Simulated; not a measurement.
# Mn10C4, PBE: a self-consistent calculation at fixed positions

Program: an electronic-structure code (development build), plane waves with its own PAW datasets. The cell matches entry 1559493 of the Crystallography Open Database, at 1.017 times its volume per atom.

## Input

Lengths are in Å, energies in eV and positions fractional. Keys for the starting density, mixing and convergence are left out.

```yaml
crystal:
  lattice:
    - [0.0, 4.611762, 0.0]
    - [5.868473, -2.305881, 0.0]
    - [0.688376, 0.0, -5.07865]
  atoms:
    - { symbol: Mn, position: [0.192, 0.198, 0.564] }
    - { symbol: Mn, position: [0.994, 0.802, 0.936] }
    - { symbol: Mn, position: [0.808, 0.802, 0.436] }
    - { symbol: Mn, position: [0.006, 0.198, 0.064] }
    - { symbol: Mn, position: [0.818, 0.444, 0.7] }
    - { symbol: Mn, position: [0.374, 0.556, 0.8] }
    - { symbol: Mn, position: [0.182, 0.556, 0.3] }
    - { symbol: Mn, position: [0.626, 0.444, 0.2] }
    - { symbol: Mn, position: [0.591, 1.0, 0.75] }
    - { symbol: Mn, position: [0.409, 0.0, 0.25] }
    - { symbol: C, position: [0.4163, 0.2246, 0.9257] }
    - { symbol: C, position: [0.1917, 0.7754, 0.5743] }
    - { symbol: C, position: [0.5837, 0.7754, 0.0743] }
    - { symbol: C, position: [0.8083, 0.2246, 0.4257] }
kpoints:
  mp_grid: { grid: [4, 3, 4], shift: [0.0, 0.5, 0.0] }
magnetization:
  spin_polarized: false
scf:
  occupations: { method: fermi_dirac }
  lower_state_search: "off"
hamiltonian:
  pseudopotentials: { kind: paw }
  xc: pbe
basis:
  ecutwfc: 420
```

## Result

- Free energy: -39991.9208 eV per cell, -2856.5658 eV per atom (its zero depends on the PAW datasets)
- Energy extrapolated to zero smearing: -39991.5964 eV per cell
- Valence electrons: 166
- k-points at the start of the run: 26
- Spin: not polarised

Electrons near each atom are the smooth valence density's integral over a sphere (radii in Å: Mn 1.40, C 1.06). The spheres may overlap, only waves up to 11 Å⁻¹ are summed, and the values aren't ionic charges.

| Atom | Electrons |
|---|---|
| Mn 1 | 15.07 |
| Mn 2 | 15.07 |
| Mn 3 | 15.07 |
| Mn 4 | 15.07 |
| Mn 5 | 15.21 |
| Mn 6 | 15.20 |
| Mn 7 | 15.21 |
| Mn 8 | 15.20 |
| Mn 9 | 15.31 |
| Mn 10 | 15.31 |
| C 11 | 3.94 |
| C 12 | 3.94 |
| C 13 | 3.94 |
| C 14 | 3.94 |

Long-wave Fourier components of the smooth valence density, as its integral over the cell times exp(-iG·r), in electrons:

| h k l | d, Å | Re | Im |
|---|---|---|---|
| 0 1 0 | 5.815 | -4.20 | 0.00 |
| 1 0 0 | 4.287 | 2.56 | 0.00 |
| 1 -1 0 | 4.287 | 2.56 | 0.00 |
| 1 0 1 | 3.359 | -5.31 | 0.00 |
| 1 -1 -1 | 3.359 | 5.31 | 0.00 |
| 1 0 -1 | 3.199 | 5.07 | 0.00 |
| 1 -1 1 | 3.199 | -5.07 | 0.00 |
| 1 1 0 | 2.968 | -8.77 | 0.00 |
| 1 -2 0 | 2.968 | -8.77 | 0.00 |
| 0 2 0 | 2.908 | 10.7 | 0.00 |
| 1 1 1 | 2.685 | 14.5 | 0.00 |
| 1 -2 -1 | 2.685 | -14.5 | 0.00 |
| 0 0 2 | 2.539 | -18.3 | 0.00 |
| 1 1 -1 | 2.455 | 21.5 | 0.00 |

This state isn't known to be the ground state.
